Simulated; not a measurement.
# Ga2S4Li2, r2SCAN: a self-consistent calculation at fixed positions

Program: an electronic-structure code (development build), plane waves with its own PAW datasets. The cell is a known structure type with other elements put in, then strained and with its atoms displaced. It was generated, and needn't be a real material. It carries a charge of +1 e.

## Input

Lengths are in Å, energies in eV and positions fractional. Keys for the starting density, mixing and convergence are left out.

```yaml
crystal:
  lattice:
    - [0.0004, 5.364283, 0.000883]
    - [5.917818, -2.681698, 0.007338]
    - [2.093756, -0.000656, -4.940047]
  atoms:
    - { symbol: Ga, position: [0.565759, 0.576198, 0.66527] }
    - { symbol: Ga, position: [0.001932, 0.562541, 0.179311] }
    - { symbol: S, position: [0.515046, 0.481823, 0.269614] }
    - { symbol: S, position: [0.963699, 0.515415, 0.723141] }
    - { symbol: S, position: [0.757162, 0.970277, 0.519199] }
    - { symbol: S, position: [0.225289, 0.985367, 0.997741] }
    - { symbol: Li, position: [0.707696, 0.002351, 0.002301] }
    - { symbol: Li, position: [0.231658, 0.988669, 0.504716] }
kpoints:
  mp_grid: { grid: [4, 4, 4], shift: [0.0, 0.0, 0.5] }
magnetization:
  spin_polarized: false
scf:
  occupations: { method: cold, width: 0.012 }
  lower_state_search: "off"
hamiltonian:
  pseudopotentials: { kind: paw }
  xc: r2scan
total_charge: 1
basis:
  ecutwfc: 500
```

## Result

- Free energy: -11623.9293 eV per cell, -1452.9912 eV per atom (its zero depends on the PAW datasets)
- Energy extrapolated to zero smearing: -11623.9292 eV per cell
- Valence electrons: 55
- k-points at the start of the run: 32
- Spin: not polarised

Electrons near each atom are the smooth valence density's integral over a sphere (radii in Å: Ga 1.40, S 1.32, Li 1.40). The spheres may overlap, only waves up to 11 Å⁻¹ are summed, and the values aren't ionic charges.

| Atom | Electrons |
|---|---|
| Ga 1 | 11.98 |
| Ga 2 | 11.68 |
| S 3 | 5.20 |
| S 4 | 5.22 |
| S 5 | 5.24 |
| S 6 | 5.14 |
| Li 7 | 2.49 |
| Li 8 | 2.60 |

Long-wave Fourier components of the smooth valence density, as the integral over the cell of the density times exp(-iG·r), in electrons:

| h k l | d, Å | Re | Im |
|---|---|---|---|
| 0 1 0 | 5.452 | -15.4 | 10.9 |
| 0 0 1 | 4.943 | -2.16 | 0.18 |
| 1 0 0 | 4.814 | 1.34 | 5.68 |
| 1 -1 0 | 4.813 | 1.65 | -5.92 |
| 0 1 1 | 4.678 | 0.37 | 0.03 |
| 1 -1 -1 | 3.789 | -6.43 | -14.7 |
| 1 0 1 | 3.788 | 4.09 | -15.1 |
| 1 0 -1 | 3.186 | 11.8 | 5.82 |
| 1 -1 1 | 3.185 | -13.1 | 6.71 |
| 0 1 -1 | 3.109 | 2.46 | -2.11 |
| 1 1 1 | 3.042 | 3.45 | 10.6 |
| 1 -2 -1 | 3.042 | -4.44 | 10.8 |
| 1 1 0 | 3.009 | -2.46 | -3.78 |
| 1 -2 0 | 3.009 | -0.93 | 3.24 |

This state isn't known to be the ground state.
